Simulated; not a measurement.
# CoCl4Eu2, a composed functional: a self-consistent calculation at fixed positions

Program: an electronic-structure code (development build), plane waves with its own PAW datasets. The cell is a known structure type with other elements put in, at an estimated volume. It was generated, and needn't be a real material.

## Input

Lengths are in Å, energies in eV and positions fractional. Keys for the starting density, mixing and convergence are left out.

```yaml
crystal:
  lattice:
    - [6.829458, 0.0, 0.0]
    - [0.0, 6.829458, 0.0]
    - [0.0, 0.0, 4.016248]
  atoms:
    - { symbol: Co, position: [0.5, 0.5, 0.5] }
    - { symbol: Cl, position: [0.737, 0.263, 0.5] }
    - { symbol: Cl, position: [0.737, 0.737, 0.5] }
    - { symbol: Cl, position: [0.263, 0.737, 0.5] }
    - { symbol: Cl, position: [0.263, 0.263, 0.5] }
    - { symbol: Eu, position: [0.0, 0.5, 0.0] }
    - { symbol: Eu, position: [0.5, 0.0, 0.0] }
kpoints:
  mp_grid: { grid: [3, 3, 5], shift: [0.0, 0.0, 0.0] }
magnetization:
  spin_polarized: false
scf:
  occupations: { method: fermi_dirac }
  lower_state_search: "off"
hamiltonian:
  pseudopotentials: { kind: paw }
  xc: { exchange: { slater: 0.28, rpw86: 0.72 }, correlation: lyp }
basis:
  ecutwfc: 420
```

## Result

- Free energy: -26878.8368 eV per cell, -3839.8338 eV per atom (its zero depends on the PAW datasets)
- Energy extrapolated to zero smearing: -26878.2620 eV per cell
- Valence electrons: 79
- k-points at the start of the run: 9
- Spin: not polarised

Electrons near each atom are the smooth valence density's integral over a sphere (radii in Å: Co 1.39, Cl 1.28, Eu 1.40). The spheres may overlap, only waves up to 11 Å⁻¹ are summed, and the values aren't ionic charges.

| Atom | Electrons |
|---|---|
| Co 1 | 16.70 |
| Cl 2 | 6.25 |
| Cl 3 | 6.25 |
| Cl 4 | 6.25 |
| Cl 5 | 6.25 |
| Eu 6 | 14.67 |
| Eu 7 | 14.67 |

Long-wave Fourier components of the smooth valence density, as its integral over the cell times exp(-iG·r), in electrons:

| h k l | d, Å | Re | Im |
|---|---|---|---|
| 0 1 0 | 6.830 | -17.9 | 0.00 |
| 1 0 0 | 6.830 | -17.9 | 0.00 |
| 1 1 0 | 4.829 | -10.9 | 0.00 |
| 1 -1 0 | 4.829 | -10.9 | 0.00 |
| 0 0 1 | 4.016 | -9.59 | 0.00 |
| 0 1 1 | 3.462 | 14.7 | 0.00 |
| 0 1 -1 | 3.462 | 14.7 | 0.00 |
| 1 0 1 | 3.462 | 14.7 | 0.00 |
| 1 0 -1 | 3.462 | 14.7 | 0.00 |
| 0 2 0 | 3.415 | 18.8 | 0.00 |
| 2 0 0 | 3.415 | 18.8 | 0.00 |
| 1 1 1 | 3.088 | -32.7 | 0.00 |
| 1 1 -1 | 3.088 | -32.7 | 0.00 |
| 1 -1 1 | 3.088 | -32.7 | 0.00 |

A later search on this cell and these settings reached a state 7.5 meV per atom lower, so the state above isn't the ground state.
